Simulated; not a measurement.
# Al4C3, revPBE: a self-consistent calculation at fixed positions

Program: an electronic-structure code (development build), plane waves with its own PAW datasets. The cell matches entry 2310414 of the Crystallography Open Database, at 0.989 times its volume per atom.

## Input

Lengths are in Å, energies in eV and positions fractional. Keys for the starting density, mixing and convergence are left out.

```yaml
crystal:
  lattice:
    - [0.0, -1.691327, 2.853887]
    - [0.648327, -1.562124, -2.853887]
    - [8.487367, 0.0, 0.0]
  atoms:
    - { symbol: Al, position: [0.295, 0.59, 0.115] }
    - { symbol: C, position: [0.219, 0.438, 0.343] }
    - { symbol: Al, position: [0.871, 0.742, 0.387] }
    - { symbol: Al, position: [0.704, 0.408, 0.888] }
    - { symbol: C, position: [0.783, 0.566, 0.651] }
    - { symbol: C, position: [0.0, 0.0, 0.0] }
    - { symbol: Al, position: [0.131, 0.262, 0.607] }
kpoints:
  mp_grid: { grid: [6, 6, 2], shift: [0.0, 0.0, 0.0] }
magnetization:
  spin_polarized: false
scf:
  occupations: { method: fermi_dirac }
  lower_state_search: "off"
hamiltonian:
  pseudopotentials: { kind: paw }
  xc: revpbe
basis:
  ecutwfc: 420
```

## Result

- Free energy: -2914.4717 eV per cell, -416.3531 eV per atom (its zero depends on the PAW datasets)
- Energy extrapolated to zero smearing: -2914.4708 eV per cell
- Valence electrons: 24
- k-points at the start of the run: 26
- Spin: not polarised

Electrons near each atom are the smooth valence density's integral over a sphere (radii in Å: Al 1.40, C 1.06). The spheres may overlap, only waves up to 11 Å⁻¹ are summed, and the values aren't ionic charges.

| Atom | Electrons |
|---|---|
| Al 1 | 2.82 |
| C 2 | 4.18 |
| Al 3 | 3.12 |
| Al 4 | 2.73 |
| C 5 | 4.14 |
| C 6 | 3.94 |
| Al 7 | 3.12 |

Long-wave Fourier components of the smooth valence density, as its integral over the cell times exp(-iG·r), in electrons:

| h k l | d, Å | Re | Im |
|---|---|---|---|
| 0 0 1 | 8.268 | -0.71 | -0.18 |
| 0 0 2 | 4.134 | 1.54 | -0.09 |
| 0 1 1 | 2.854 | 3.71 | 0.02 |
| 1 0 0 | 2.854 | 3.71 | -0.02 |
| 1 -1 0 | 2.854 | 3.71 | 0.02 |
| 1 0 1 | 2.799 | -2.72 | -0.05 |
| 1 -1 -1 | 2.799 | -2.72 | 0.05 |
| 0 1 0 | 2.799 | -2.72 | 0.05 |
| 0 0 3 | 2.756 | 6.92 | 0.31 |
| 1 0 -1 | 2.607 | 4.87 | -0.05 |
| 1 -1 1 | 2.607 | 4.87 | 0.05 |
| 0 1 2 | 2.607 | 4.87 | 0.05 |
| 1 0 2 | 2.486 | 4.87 | 0.12 |
| 1 -1 -2 | 2.486 | 4.87 | -0.12 |

This state isn't known to be the ground state.
